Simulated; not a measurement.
# Al2AgTe4, r2SCAN: a self-consistent calculation at fixed positions

Program: an electronic-structure code (development build), plane waves with its own PAW datasets. The cell is a crystal's, with a point defect. It was generated, and needn't be a real material.

## Input

Lengths are in Å, energies in eV and positions fractional. Keys for the starting density, mixing and convergence are left out.

```yaml
crystal:
  lattice:
    - [0.010819, 6.401584, 0.013245]
    - [6.446042, 0.010819, -0.036333]
    - [3.262564, 3.193758, -6.08632]
  atoms:
    - { symbol: Al, position: [0.466788, 0.488294, 0.038849] }
    - { symbol: Al, position: [0.260643, 0.775818, 0.483252] }
    - { symbol: Ag, position: [0.796849, 0.253806, 0.455683] }
    - { symbol: Te, position: [0.352621, 0.394415, 0.75935] }
    - { symbol: Te, position: [0.593718, 0.145836, 0.257822] }
    - { symbol: Te, position: [0.872466, 0.871198, 0.747625] }
    - { symbol: Te, position: [0.11339, 0.602214, 0.256817] }
kpoints:
  mp_grid: { grid: [3, 3, 3], shift: [0.0, 0.5, 0.5] }
magnetization:
  spin_polarized: false
scf:
  occupations: { method: fermi_dirac, width: 0.0157 }
  lower_state_search: "off"
hamiltonian:
  pseudopotentials: { kind: paw }
  xc: r2scan
basis:
  ecutwfc: 500
```

## Result

- Free energy: -36665.4612 eV per cell, -5237.9230 eV per atom (its zero depends on the PAW datasets)
- Energy extrapolated to zero smearing: -36665.4561 eV per cell
- Valence electrons: 89
- k-points at the start of the run: 14
- Spin: not polarised

Electrons near each atom are the smooth valence density's integral over a sphere (radii in Å: Al 1.40, Ag 1.40, Te 1.40). The spheres may overlap, only waves up to 11 Å⁻¹ are summed, and the values aren't ionic charges.

| Atom | Electrons |
|---|---|
| Al 1 | 2.04 |
| Al 2 | 1.89 |
| Ag 3 | 18.19 |
| Te 4 | 14.07 |
| Te 5 | 14.26 |
| Te 6 | 14.09 |
| Te 7 | 14.25 |

Long-wave Fourier components of the smooth valence density, as its integral over the cell times exp(-iG·r), in electrons:

| h k l | d, Å | Re | Im |
|---|---|---|---|
| 0 0 1 | 6.074 | -17.0 | -5.20 |
| 0 1 1 | 5.721 | -10.8 | 15.5 |
| 1 0 0 | 5.673 | 3.33 | 11.4 |
| 0 1 0 | 5.668 | -5.77 | -16.3 |
| 1 0 1 | 5.654 | -2.77 | -13.4 |
| 1 1 1 | 4.550 | -15.6 | 3.04 |
| 1 -1 0 | 4.534 | -14.7 | 4.27 |
| 1 -1 -1 | 3.653 | 20.6 | -49.5 |
| 1 1 2 | 3.650 | 16.3 | -40.4 |
| 1 1 0 | 3.633 | 11.4 | 38.9 |
| 1 -1 1 | 3.615 | 11.7 | 42.9 |
| 0 1 2 | 3.447 | 10.7 | -11.3 |
| 1 0 -1 | 3.429 | -8.07 | -13.6 |
| 1 0 2 | 3.416 | -3.09 | 13.5 |

This state isn't known to be the ground state.
